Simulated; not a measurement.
# K6Ti2, a composed functional: a self-consistent calculation at fixed positions

Program: an electronic-structure code (development build), plane waves with its own PAW datasets. The cell is a known structure type with other elements put in, at an estimated volume. It was generated, and needn't be a real material.

## Input

Lengths are in Å, energies in eV and positions fractional. Keys for the starting density, mixing and convergence are left out.

```yaml
crystal:
  lattice:
    - [0.0, 0.0, 7.596032]
    - [6.243827, -4.388926, 3.798016]
    - [6.243827, 4.388926, -3.798016]
  atoms:
    - { symbol: K, position: [0.0, 0.5, 0.5] }
    - { symbol: K, position: [0.5, 0.0, 0.5] }
    - { symbol: K, position: [0.0, 0.0, 0.5] }
    - { symbol: K, position: [0.5, 0.5, 0.0] }
    - { symbol: K, position: [0.0, 0.5, 0.0] }
    - { symbol: Ti, position: [0.5, 0.0, 0.0] }
    - { symbol: Ti, position: [0.0, 0.0, 0.0] }
    - { symbol: K, position: [0.5, 0.5, 0.5] }
kpoints:
  mp_grid: { grid: [3, 3, 3], shift: [0.0, 0.5, 0.5] }
magnetization:
  spin_polarized: false
scf:
  occupations: { method: cold, width: 0.0505 }
  lower_state_search: "off"
hamiltonian:
  pseudopotentials: { kind: paw }
  xc: { exchange: r2scan, correlation: pbesol }
basis:
  ecutwfc: 500
```

## Result

- Free energy: -14281.3638 eV per cell, -1785.1705 eV per atom (its zero depends on the PAW datasets)
- Energy extrapolated to zero smearing: -14281.3641 eV per cell
- Valence electrons: 78
- k-points at the start of the run: 8
- Spin: not polarised

Electrons near each atom are the smooth valence density's integral over a sphere (radii in Å: K 1.40, Ti 1.40). The spheres may overlap, only waves up to 11 Å⁻¹ are summed, and the values aren't ionic charges.

| Atom | Electrons |
|---|---|
| K 1 | 7.82 |
| K 2 | 7.82 |
| K 3 | 7.82 |
| K 4 | 7.82 |
| K 5 | 7.82 |
| Ti 6 | 10.27 |
| Ti 7 | 10.27 |
| K 8 | 7.82 |

Long-wave Fourier components of the smooth valence density, as its integral over the cell times exp(-iG·r), in electrons:

| h k l | d, Å | Re | Im |
|---|---|---|---|
| 0 0 1 | 7.181 | 6.20 | 0.00 |
| 0 1 0 | 7.181 | 6.20 | 0.00 |
| 0 1 1 | 6.244 | 5.95 | 0.00 |
| 0 1 -1 | 4.389 | 5.00 | 0.00 |
| 2 1 -1 | 3.798 | 4.46 | 0.00 |
| 0 1 2 | 3.761 | 4.42 | 0.00 |
| 0 2 1 | 3.761 | 4.42 | 0.00 |
| 0 0 2 | 3.591 | 50.2 | 0.00 |
| 0 2 0 | 3.591 | 50.2 | 0.00 |
| 2 0 -1 | 3.357 | 4.37 | 0.00 |
| 2 1 0 | 3.357 | 4.37 | 0.00 |
| 2 1 -2 | 3.357 | 4.37 | 0.00 |
| 2 2 -1 | 3.357 | 4.37 | 0.00 |
| 2 0 -2 | 3.245 | 47.3 | 0.00 |

This state isn't known to be the ground state.
